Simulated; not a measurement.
# Ni2Y2In4, LDA: a self-consistent calculation at fixed positions

Program: an electronic-structure code (development build), plane waves with its own PAW datasets. The cell is strained, with displaced atoms. It was generated, and needn't be a real material.

## Input

Lengths are in Å, energies in eV and positions fractional. Keys for the starting density, mixing and convergence are left out.

```yaml
crystal:
  lattice:
    - [4.348542, -0.064924, -0.072262]
    - [2.252657, -5.222604, 0.020281]
    - [0.122245, 0.079041, -7.379173]
  atoms:
    - { symbol: Ni, position: [0.798214, 0.415573, 0.751451] }
    - { symbol: Ni, position: [0.21205, 0.569612, 0.252379] }
    - { symbol: "Y", position: [0.087647, 0.861151, 0.741] }
    - { symbol: "Y", position: [0.925811, 0.139742, 0.260662] }
    - { symbol: In, position: [0.355095, 0.290423, 0.955262] }
    - { symbol: In, position: [0.641466, 0.722537, 0.447705] }
    - { symbol: In, position: [0.632132, 0.708818, 0.05038] }
    - { symbol: In, position: [0.357068, 0.284052, 0.548835] }
kpoints:
  mp_grid: { grid: [5, 4, 3], shift: [0.5, 0.0, 0.5] }
magnetization:
  spin_polarized: false
scf:
  occupations: { method: fermi_dirac }
  lower_state_search: "off"
hamiltonian:
  pseudopotentials: { kind: paw }
  xc: lda
basis:
  ecutwfc: 420
```

## Result

- Free energy: -40870.5307 eV per cell, -5108.8163 eV per atom (its zero depends on the PAW datasets)
- Energy extrapolated to zero smearing: -40870.4681 eV per cell
- Valence electrons: 110
- k-points at the start of the run: 31
- Spin: not polarised

Electrons near each atom are the smooth valence density's integral over a sphere (radii in Å: Ni 1.38, Y 1.40, In 1.40). The spheres may overlap, only waves up to 11 Å⁻¹ are summed, and the values aren't ionic charges.

| Atom | Electrons |
|---|---|
| Ni 1 | 17.62 |
| Ni 2 | 17.66 |
| Y 3 | 8.84 |
| Y 4 | 8.85 |
| In 5 | 11.63 |
| In 6 | 11.64 |
| In 7 | 11.62 |
| In 8 | 11.66 |

Long-wave Fourier components of the smooth valence density, as its integral over the cell times exp(-iG·r), in electrons:

| h k l | d, Å | Re | Im |
|---|---|---|---|
| 0 0 1 | 7.375 | -1.15 | -0.63 |
| 0 1 0 | 5.187 | -27.8 | -1.31 |
| 0 1 -1 | 4.288 | -16.5 | -0.95 |
| 0 1 1 | 4.199 | 13.2 | 0.49 |
| 1 1 0 | 4.052 | -3.48 | -0.77 |
| 1 0 0 | 3.965 | -3.54 | -1.31 |
| 0 0 2 | 3.687 | -13.6 | 0.64 |
| 1 1 1 | 3.586 | 16.4 | -0.05 |
| 1 0 1 | 3.551 | -15.2 | 1.07 |
| 1 1 -1 | 3.518 | -15.7 | -1.62 |
| 1 0 -1 | 3.436 | 13.2 | -1.18 |
| 0 1 -2 | 3.038 | 11.7 | 0.96 |
| 0 1 2 | 2.974 | 12.4 | 0.45 |
| 1 1 2 | 2.759 | -28.0 | 0.41 |

This state isn't known to be the ground state.
